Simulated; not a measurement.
# B4Pd4Ir4, PBE: a self-consistent calculation at fixed positions

Program: an electronic-structure code (development build), plane waves with its own PAW datasets. The cell is disordered. It was generated, and needn't be a real material.

## Input

Lengths are in Å, energies in eV and positions fractional. Keys for the starting density, mixing and convergence are left out.

```yaml
crystal:
  lattice:
    - [5.274158, 0.335719, -0.462352]
    - [0.17624, 5.154081, -0.204705]
    - [-0.752165, 0.447548, 5.779528]
  atoms:
    - { symbol: B, position: [0.359659, 0.225771, 0.248213] }
    - { symbol: B, position: [0.71864, 0.94593, 0.344559] }
    - { symbol: B, position: [0.40499, 0.929888, 0.436031] }
    - { symbol: B, position: [0.708397, 0.660573, 0.593035] }
    - { symbol: Pd, position: [0.241857, 0.568803, 0.427247] }
    - { symbol: Pd, position: [0.009117, 0.629839, 0.920597] }
    - { symbol: Pd, position: [0.435676, 0.367617, 0.924671] }
    - { symbol: Pd, position: [0.933413, 0.11094, 0.990048] }
    - { symbol: Ir, position: [0.554843, 0.831738, 0.985505] }
    - { symbol: Ir, position: [0.078413, 0.029596, 0.60282] }
    - { symbol: Ir, position: [0.797594, 0.445868, 0.265303] }
    - { symbol: Ir, position: [0.6278, 0.238145, 0.593314] }
kpoints:
  mp_grid: { grid: [4, 4, 3], shift: [0.5, 0.5, 0.5] }
magnetization:
  spin_polarized: false
scf:
  occupations: { method: fermi_dirac }
  lower_state_search: "off"
hamiltonian:
  pseudopotentials: { kind: paw }
  xc: pbe
basis:
  ecutwfc: 420
```

## Result

- Free energy: -76250.1089 eV per cell, -6354.1757 eV per atom (its zero depends on the PAW datasets)
- Energy extrapolated to zero smearing: -76249.9504 eV per cell
- Valence electrons: 152
- k-points at the start of the run: 24
- Spin: not polarised

Electrons near each atom are the smooth valence density's integral over a sphere (radii in Å: B 1.15, Pd 1.40, Ir 1.40). The spheres may overlap, only waves up to 11 Å⁻¹ are summed, and the values aren't ionic charges.

| Atom | Electrons |
|---|---|
| B 1 | 2.87 |
| B 2 | 2.93 |
| B 3 | 3.15 |
| B 4 | 2.67 |
| Pd 5 | 17.58 |
| Pd 6 | 17.48 |
| Pd 7 | 17.73 |
| Pd 8 | 17.57 |
| Ir 9 | 15.96 |
| Ir 10 | 16.02 |
| Ir 11 | 16.18 |
| Ir 12 | 16.52 |

Long-wave Fourier components of the smooth valence density, as its integral over the cell times exp(-iG·r), in electrons:

| h k l | d, Å | Re | Im |
|---|---|---|---|
| 0 0 1 | 5.707 | 13.4 | 8.42 |
| 1 0 0 | 5.156 | 5.33 | 6.88 |
| 0 1 0 | 5.127 | -11.2 | -11.1 |
| 1 0 -1 | 4.312 | -3.90 | 11.3 |
| 0 1 1 | 3.924 | 4.42 | 20.6 |
| 1 1 0 | 3.854 | 18.1 | 13.3 |
| 0 1 -1 | 3.713 | -3.79 | -7.75 |
| 1 0 1 | 3.474 | 5.93 | 10.9 |
| 1 -1 0 | 3.451 | -3.22 | -0.13 |
| 1 1 -1 | 3.385 | -1.45 | -7.26 |
| 1 -1 -1 | 3.221 | 3.31 | -3.00 |
| 1 1 1 | 3.032 | -25.8 | 4.97 |
| 0 0 2 | 2.854 | 36.4 | 15.3 |
| 1 0 -2 | 2.759 | -13.2 | -7.91 |

This state isn't known to be the ground state.
